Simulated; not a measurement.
# O8P2In2, r2SCAN: a self-consistent calculation at fixed positions

Program: an electronic-structure code (development build), plane waves with its own PAW datasets. The cell is strained, with displaced atoms. It was generated, and needn't be a real material.

## Input

Lengths are in Å, energies in eV and positions fractional. Keys for the starting density, mixing and convergence are left out.

```yaml
crystal:
  lattice:
    - [2.676782, 4.075529, 0.043472]
    - [2.663203, -4.066348, -0.056222]
    - [0.016255, -0.085929, -6.834099]
  atoms:
    - { symbol: O, position: [0.707707, 0.792363, 0.748262] }
    - { symbol: O, position: [0.301828, 0.255954, 0.254614] }
    - { symbol: O, position: [0.728604, 0.731039, 0.214703] }
    - { symbol: O, position: [0.2421, 0.291188, 0.762029] }
    - { symbol: P, position: [0.34063, 0.625532, 0.732537] }
    - { symbol: P, position: [0.633709, 0.412573, 0.257325] }
    - { symbol: In, position: [0.01122, 0.994605, 0.012685] }
    - { symbol: In, position: [0.988801, 0.003732, 0.486481] }
    - { symbol: O, position: [0.246331, 0.735935, 0.908967] }
    - { symbol: O, position: [0.738705, 0.219318, 0.446346] }
    - { symbol: O, position: [0.747124, 0.246371, 0.067638] }
    - { symbol: O, position: [0.249595, 0.791806, 0.560635] }
kpoints:
  mp_grid: { grid: [4, 4, 3], shift: [0.5, 0.0, 0.0] }
magnetization:
  spin_polarized: false
scf:
  occupations: { method: fermi_dirac }
  lower_state_search: "off"
hamiltonian:
  pseudopotentials: { kind: paw }
  xc: r2scan
basis:
  ecutwfc: 500
```

## Result

- Free energy: -17291.9250 eV per cell, -1440.9937 eV per atom (its zero depends on the PAW datasets)
- Energy extrapolated to zero smearing: -17291.9250 eV per cell
- Valence electrons: 84
- k-points at the start of the run: 24
- Spin: not polarised

Electrons near each atom are the smooth valence density's integral over a sphere (radii in Å: O 0.95, P 1.39, In 1.40). The spheres may overlap, only waves up to 11 Å⁻¹ are summed, and the values aren't ionic charges.

| Atom | Electrons |
|---|---|
| O 1 | 5.83 |
| O 2 | 6.01 |
| O 3 | 6.05 |
| O 4 | 5.95 |
| P 5 | 9.55 |
| P 6 | 8.70 |
| In 7 | 11.48 |
| In 8 | 11.73 |
| O 9 | 6.00 |
| O 10 | 5.78 |
| O 11 | 5.73 |
| O 12 | 5.93 |

Long-wave Fourier components of the smooth valence density, as the integral over the cell of the density times exp(-iG·r), in electrons:

| h k l | d, Å | Re | Im |
|---|---|---|---|
| 0 0 1 | 6.832 | 0.28 | -0.58 |
| 1 0 0 | 4.472 | 11.9 | -0.18 |
| 0 1 0 | 4.458 | 16.2 | 0.38 |
| 1 -1 0 | 4.070 | 16.6 | 2.36 |
| 0 1 1 | 3.764 | -13.8 | 0.55 |
| 1 0 -1 | 3.758 | -11.7 | -0.26 |
| 1 0 1 | 3.725 | 12.4 | 0.26 |
| 0 1 -1 | 3.704 | 8.64 | 1.42 |
| 1 -1 -1 | 3.535 | 10.2 | 2.83 |
| 1 -1 1 | 3.459 | -6.74 | -4.13 |
| 0 0 2 | 3.416 | 6.10 | -0.86 |
| 0 1 2 | 2.735 | 18.8 | -1.48 |
| 1 0 -2 | 2.727 | 13.7 | 1.31 |
| 1 0 2 | 2.702 | 21.3 | 1.89 |

This state isn't known to be the ground state.
